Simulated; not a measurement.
# EuCu5, a composed functional: a self-consistent calculation at fixed positions

Program: an electronic-structure code (development build), plane waves with its own PAW datasets. The cell is a known structure type with other elements put in, at an estimated volume. It was generated, and needn't be a real material.

## Input

Lengths are in Å, energies in eV and positions fractional. Keys for the starting density, mixing and convergence are left out.

```yaml
crystal:
  lattice:
    - [5.234595, 0.0, 0.0]
    - [-2.617297, 4.533293, 0.0]
    - [0.0, 0.0, 4.148327]
  atoms:
    - { symbol: Eu, position: [0.0, 0.0, 0.0], spin: 7.0 }
    - { symbol: Cu, position: [0.3333, 0.6667, 0.0], spin: -1.0 }
    - { symbol: Cu, position: [0.6666, 0.3333, 0.0], spin: 1.0 }
    - { symbol: Cu, position: [0.5, 0.0, 0.5], spin: -1.0 }
    - { symbol: Cu, position: [0.5, 0.5, 0.5], spin: 1.0 }
    - { symbol: Cu, position: [0.0, 0.5, 0.5], spin: -1.0 }
kpoints:
  mp_grid: { grid: [4, 4, 4], shift: [0, 0, 0] }
magnetization:
  spin_polarized: true
scf:
  occupations: { method: fermi_dirac, width: 0.0701 }
hamiltonian:
  pseudopotentials: { kind: paw }
  xc: { exchange: pbesol, correlation: pbesol, exx: { coeff: 0.4 } }
basis:
  ecutwfc: 420
```

## Result

- Free energy: -41731.9637 eV per cell, -6955.3273 eV per atom (its zero depends on the PAW datasets)
- Energy extrapolated to zero smearing: -41731.9634 eV per cell
- Valence electrons: 112
- k-points at the start of the run: 30
- Spin: collinear
- Total spin moment of the cell: about 7.4 μB

Electrons near each atom are the smooth valence density's integral over a sphere (radii in Å: Eu 1.40, Cu 1.40). The spheres may overlap, only waves up to 11 Å⁻¹ are summed, and the values aren't ionic charges. The spin moments are the program's own, from other spheres that don't overlap.

| Atom | Electrons | Spin moment, μB |
|---|---|---|
| Eu 1 | 14.77 | 6.96 |
| Cu 2 | 18.64 | -0.01 |
| Cu 3 | 18.64 | -0.01 |
| Cu 4 | 18.67 | 0.04 |
| Cu 5 | 18.67 | 0.04 |
| Cu 6 | 18.67 | 0.04 |

Long-wave Fourier components of the smooth valence density, as its integral over the cell times exp(-iG·r), in electrons:

| h k l | d, Å | Re | Im |
|---|---|---|---|
| 0 1 0 | 4.533 | -20.8 | 0.00 |
| 1 0 0 | 4.533 | -20.8 | -0.01 |
| 1 -1 0 | 4.533 | -20.8 | -0.01 |
| 0 0 1 | 4.148 | -4.03 | 0.00 |
| 0 1 1 | 3.060 | 10.0 | 0.00 |
| 0 1 -1 | 3.060 | 10.0 | 0.00 |
| 1 0 1 | 3.060 | 10.0 | 0.00 |
| 1 0 -1 | 3.060 | 10.0 | 0.00 |
| 1 -1 1 | 3.060 | 10.0 | 0.00 |
| 1 -1 -1 | 3.060 | 10.0 | 0.00 |
| 1 1 0 | 2.617 | 22.3 | 0.01 |
| 1 -2 0 | 2.617 | 22.3 | 0.01 |
| 2 -1 0 | 2.617 | 22.3 | 0.02 |
| 0 2 0 | 2.267 | 32.4 | 0.00 |

This state isn't known to be the ground state.
